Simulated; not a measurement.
# Pb2Tl4Zr2Se7H, revPBE: a self-consistent calculation at fixed positions

Program: an electronic-structure code (development build), plane waves with its own PAW datasets. The cell is a crystal's, with a point defect. It was generated, and needn't be a real material.

## Input

Lengths are in Å, energies in eV and positions fractional. Keys for the starting density, mixing and convergence are left out.

```yaml
crystal:
  lattice:
    - [-0.336079, 7.84221, 0.135929]
    - [8.061416, -4.236611, -0.046621]
    - [2.250901, -0.197115, -6.511349]
  atoms:
    - { symbol: Pb, position: [0.616891, 0.99789, 0.747753] }
    - { symbol: Pb, position: [0.38178, 0.00776, 0.245201] }
    - { symbol: Tl, position: [0.620392, 0.496185, 0.76743] }
    - { symbol: Tl, position: [0.126915, 0.509662, 0.725771] }
    - { symbol: Tl, position: [0.373171, 0.502439, 0.232218] }
    - { symbol: Tl, position: [0.879358, 0.497096, 0.27613] }
    - { symbol: Zr, position: [0.126733, 0.999791, 0.752781] }
    - { symbol: Zr, position: [0.869751, 0.996058, 0.25024] }
    - { symbol: Se, position: [0.205363, 0.203486, 0.001924] }
    - { symbol: Se, position: [0.008083, 0.806468, 0.494182] }
    - { symbol: Se, position: [0.796742, 0.800423, 0.001881] }
    - { symbol: Se, position: [0.997056, 0.203408, 0.504979] }
    - { symbol: Se, position: [0.451705, 0.220208, 0.527367] }
    - { symbol: H, position: [0.234328, 0.781787, 0.974137] }
    - { symbol: Se, position: [0.549641, 0.785156, 0.46418] }
    - { symbol: Se, position: [0.762392, 0.217618, 0.030663] }
kpoints:
  mp_grid: { grid: [3, 3, 3], shift: [0.5, 0.5, 0.5] }
magnetization:
  spin_polarized: false
scf:
  occupations: { method: fermi_dirac }
  lower_state_search: "off"
hamiltonian:
  pseudopotentials: { kind: paw }
  xc: revpbe
total_charge: 1
basis:
  ecutwfc: 420
```

## Result

- Free energy: -116379.5969 eV per cell, -7273.7248 eV per atom (its zero depends on the PAW datasets)
- Energy extrapolated to zero smearing: -116379.5907 eV per cell
- Valence electrons: 216
- k-points at the start of the run: 14
- Spin: not polarised

Electrons near each atom are the smooth valence density's integral over a sphere (radii in Å: Pb 1.40, Tl 1.40, Zr 1.40, Se 1.40, H 0.66). The spheres may overlap, only waves up to 11 Å⁻¹ are summed, and the values aren't ionic charges.

| Atom | Electrons |
|---|---|
| Pb 1 | 11.89 |
| Pb 2 | 11.93 |
| Tl 3 | 11.20 |
| Tl 4 | 11.18 |
| Tl 5 | 11.19 |
| Tl 6 | 11.17 |
| Zr 7 | 9.96 |
| Zr 8 | 10.13 |
| Se 9 | 15.13 |
| Se 10 | 15.15 |
| Se 11 | 15.13 |
| Se 12 | 15.11 |
| Se 13 | 15.11 |
| H 14 | 0.55 |
| Se 15 | 15.15 |
| Se 16 | 15.10 |

Long-wave Fourier components of the smooth valence density, as its integral over the cell times exp(-iG·r), in electrons:

| h k l | d, Å | Re | Im |
|---|---|---|---|
| 0 1 0 | 7.454 | 27.3 | -13.9 |
| 1 -1 0 | 7.124 | 22.0 | 4.01 |
| 1 0 0 | 6.741 | 7.08 | 12.8 |
| 0 0 1 | 6.514 | -14.0 | -3.82 |
| 0 1 1 | 5.943 | 0.87 | -13.6 |
| 1 -1 -1 | 5.322 | 2.98 | 1.46 |
| 1 0 1 | 4.982 | 5.93 | 12.2 |
| 1 0 -1 | 4.434 | 0.79 | 12.1 |
| 1 -1 1 | 4.418 | 10.3 | 5.01 |
| 1 -2 0 | 4.328 | 5.63 | -11.4 |
| 0 1 -1 | 4.271 | -4.34 | -10.5 |
| 1 -2 -1 | 4.236 | 0.86 | -10.5 |
| 1 1 0 | 4.072 | -14.5 | 3.06 |
| 1 1 1 | 3.912 | -6.22 | 1.16 |

This state isn't known to be the ground state.
